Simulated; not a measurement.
# SrSn3, PBE: a self-consistent calculation at fixed positions

Program: an electronic-structure code (development build), plane waves with its own PAW datasets. The cell is a known structure type with other elements put in, then strained and with its atoms displaced. It was generated, and needn't be a real material.

## Input

Lengths are in Å, energies in eV and positions fractional. Keys for the starting density, mixing and convergence are left out.

```yaml
crystal:
  lattice:
    - [4.73944, -0.060837, -0.097734]
    - [-0.060837, 4.857377, 0.100603]
    - [-0.097734, 0.100603, 4.860512]
  atoms:
    - { symbol: Sr, position: [0.955127, 0.094863, 0.062103] }
    - { symbol: Sn, position: [0.950558, 0.490065, 0.507113] }
    - { symbol: Sn, position: [0.461333, 0.033398, 0.49799] }
    - { symbol: Sn, position: [0.489795, 0.533667, 0.973119] }
kpoints:
  mp_grid: { grid: [4, 4, 4], shift: [0.0, 0.5, 0.0] }
magnetization:
  spin_polarized: false
scf:
  occupations: { method: fermi_dirac, width: 0.0179 }
  lower_state_search: "off"
hamiltonian:
  pseudopotentials: { kind: paw }
  xc: pbe
basis:
  ecutwfc: 420
```

## Result

- Free energy: -21617.7475 eV per cell, -5404.4369 eV per atom (its zero depends on the PAW datasets)
- Energy extrapolated to zero smearing: -21617.7467 eV per cell
- Valence electrons: 52
- k-points at the start of the run: 32
- Spin: not polarised

Electrons near each atom are the smooth valence density's integral over a sphere (radii in Å: Sr 1.40, Sn 1.40). The spheres may overlap, only waves up to 11 Å⁻¹ are summed, and the values aren't ionic charges.

| Atom | Electrons |
|---|---|
| Sr 1 | 8.19 |
| Sn 2 | 12.22 |
| Sn 3 | 12.19 |
| Sn 4 | 12.19 |

Long-wave Fourier components of the smooth valence density, as the integral over the cell of the density times exp(-iG·r), in electrons:

| h k l | d, Å | Re | Im |
|---|---|---|---|
| 0 0 1 | 4.854 | -4.65 | -0.50 |
| 0 1 0 | 4.853 | -5.19 | -4.66 |
| 1 0 0 | 4.736 | -4.42 | 1.95 |
| 0 1 1 | 3.504 | -6.06 | -2.20 |
| 1 0 -1 | 3.459 | -4.56 | 3.22 |
| 1 -1 0 | 3.431 | -4.85 | 0.38 |
| 0 1 -1 | 3.365 | -3.02 | 5.17 |
| 1 1 0 | 3.349 | -3.46 | -6.47 |
| 1 0 1 | 3.324 | -3.50 | -2.69 |
| 1 -1 -1 | 2.881 | 23.7 | 10.6 |
| 1 1 -1 | 2.757 | 25.6 | 1.18 |
| 1 1 1 | 2.756 | 25.2 | 0.28 |
| 1 -1 1 | 2.729 | 24.2 | 9.93 |
| 0 0 2 | 2.427 | 21.8 | -0.57 |

This state isn't known to be the ground state.
